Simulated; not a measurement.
# Cu2Cr2S4, PBE +U: a self-consistent calculation at fixed positions

Program: an electronic-structure code (development build), plane waves with its own PAW datasets. The cell is a known structure type with other elements put in, at an estimated volume. It was generated, and needn't be a real material.

## Input

Lengths are in Å, energies in eV and positions fractional. Keys for the starting density, mixing and convergence are left out.

```yaml
crystal:
  lattice:
    - [1.71041393, 0.98750523, 6.6775292]
    - [-1.71041393, 2.96251669, 0.0]
    - [1.71041393, 4.93752816, -6.6775292]
  atoms:
    - { symbol: Cu, position: [0.312, 0.156, 0.844], spin: 1.0 }
    - { symbol: Cu, position: [0.812, 0.156, 0.344], spin: 1.0 }
    - { symbol: Cr, position: [0.0, 0.0, 0.0], spin: 3.0 }
    - { symbol: Cr, position: [0.5, 0.0, 0.5], spin: 3.0 }
    - { symbol: S, position: [0.0426, 0.2713, 0.2287] }
    - { symbol: S, position: [0.5426, 0.2713, 0.7287] }
    - { symbol: S, position: [0.4682, 0.7341, 0.2659] }
    - { symbol: S, position: [0.9682, 0.7341, 0.7659] }
kpoints:
  mp_grid: { grid: [4, 6, 3], shift: [0.5, 0.0, 0.5] }
magnetization:
  spin_polarized: true
scf:
  occupations: { method: methfessel_paxton, width: 0.1412 }
  lower_state_search: "off"
hamiltonian:
  pseudopotentials: { kind: paw }
  xc: pbe
  hubbard:
    projectors: all-electron-ortho-atomic
    sites:
      - { species: Cr, l: d, u_eff: 4.12 }
      - { species: Cu, l: d, u_eff: 5.82 }
basis:
  ecutwfc: 420
```

## Result

- Free energy: -23611.7114 eV per cell, -2951.4639 eV per atom (its zero depends on the PAW datasets)
- Energy extrapolated to zero smearing: -23611.7114 eV per cell
- Valence electrons: 90
- k-points at the start of the run: 24
- Spin: collinear
- Total spin moment of the cell: about 6.0 μB

Electrons near each atom are the smooth valence density's integral over a sphere (radii in Å: Cu 1.40, Cr 1.40, S 1.32). The spheres may overlap, only waves up to 11 Å⁻¹ are summed, and the values aren't ionic charges. The spin moments are the program's own, from other spheres that don't overlap.

| Atom | Electrons | Spin moment, μB |
|---|---|---|
| Cu 1 | 18.25 | -0.01 |
| Cu 2 | 18.25 | -0.01 |
| Cr 3 | 13.60 | 2.85 |
| Cr 4 | 13.60 | 2.85 |
| S 5 | 5.55 | -0.14 |
| S 6 | 5.55 | -0.14 |
| S 7 | 5.49 | -0.10 |
| S 8 | 5.49 | -0.10 |

Long-wave Fourier components of the smooth valence density, as its integral over the cell times exp(-iG·r), in electrons:

| h k l | d, Å | Re | Im |
|---|---|---|---|
| 1 0 -1 | 6.678 | -2.65 | -7.44 |
| 2 0 -2 | 3.339 | 38.5 | 12.9 |
| 1 0 1 | 2.931 | 33.3 | -24.0 |
| 0 1 2 | 2.931 | 33.3 | 24.0 |
| 0 1 0 | 2.931 | 33.3 | -24.0 |
| 0 0 2 | 2.841 | -2.11 | 26.0 |
| 1 1 1 | 2.841 | -2.11 | -26.0 |
| 1 -1 -1 | 2.841 | -2.11 | -26.0 |
| 2 0 0 | 2.550 | 4.14 | 18.5 |
| 1 -1 -3 | 2.550 | 4.14 | 18.5 |
| 1 1 -1 | 2.550 | 4.14 | 18.5 |
| 1 0 -3 | 2.382 | 17.1 | 25.7 |
| 2 1 0 | 2.382 | 17.1 | 25.7 |
| 2 -1 -2 | 2.382 | 17.1 | 25.7 |

This state isn't known to be the ground state.
